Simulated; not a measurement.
# TbPt3, r2SCAN: a self-consistent calculation at fixed positions

Program: an electronic-structure code (development build), plane waves with its own PAW datasets. The cell is strained, with displaced atoms. It was generated, and needn't be a real material.

## Input

Lengths are in Å, energies in eV and positions fractional. Keys for the starting density, mixing and convergence are left out.

```yaml
crystal:
  lattice:
    - [4.059361, -0.075857, 0.077726]
    - [-0.075857, 4.035886, 0.010055]
    - [0.077726, 0.010055, 4.171528]
  atoms:
    - { symbol: Tb, position: [0.956372, 0.102073, 0.9972] }
    - { symbol: Pt, position: [0.019283, 0.540524, 0.51348] }
    - { symbol: Pt, position: [0.46886, 0.981442, 0.448384] }
    - { symbol: Pt, position: [0.47254, 0.461575, 0.946787] }
kpoints:
  mp_grid: { grid: [5, 5, 4], shift: [0.0, 0.0, 0.5] }
magnetization:
  spin_polarized: false
scf:
  occupations: { method: gaussian, width: 0.1678 }
  lower_state_search: "off"
hamiltonian:
  pseudopotentials: { kind: paw }
  xc: r2scan
basis:
  ecutwfc: 500
```

## Result

- Free energy: -47563.8732 eV per cell, -11890.9683 eV per atom (its zero depends on the PAW datasets)
- Energy extrapolated to zero smearing: -47563.8561 eV per cell
- Valence electrons: 73
- k-points at the start of the run: 50
- Spin: not polarised

Electrons near each atom are the smooth valence density's integral over a sphere (radii in Å: Tb 1.40, Pt 1.40). The spheres may overlap, only waves up to 11 Å⁻¹ are summed, and the values aren't ionic charges.

| Atom | Electrons |
|---|---|
| Tb 1 | 17.29 |
| Pt 2 | 17.20 |
| Pt 3 | 17.13 |
| Pt 4 | 17.25 |

Long-wave Fourier components of the smooth valence density, as the integral over the cell of the density times exp(-iG·r), in electrons:

| h k l | d, Å | Re | Im |
|---|---|---|---|
| 0 0 1 | 4.169 | 0.53 | 1.53 |
| 1 0 0 | 4.055 | 0.36 | -2.77 |
| 0 1 0 | 4.034 | -1.51 | -6.73 |
| 1 0 1 | 2.964 | 0.34 | 5.64 |
| 1 -1 0 | 2.915 | -3.60 | 6.00 |
| 0 1 1 | 2.908 | 0.72 | -20.5 |
| 0 1 -1 | 2.890 | -1.53 | -5.55 |
| 1 0 -1 | 2.853 | 0.39 | 3.50 |
| 1 1 0 | 2.808 | 0.33 | 0.78 |
| 1 -1 1 | 2.415 | 30.3 | 13.6 |
| 1 -1 -1 | 2.364 | 29.6 | 3.79 |
| 1 1 1 | 2.362 | 28.9 | 3.71 |
| 1 1 -1 | 2.297 | 31.9 | -5.10 |
| 0 0 2 | 2.085 | 25.6 | 7.56 |

This state isn't known to be the ground state. Spin polarisation was switched off, and a magnetic state may lie much lower.
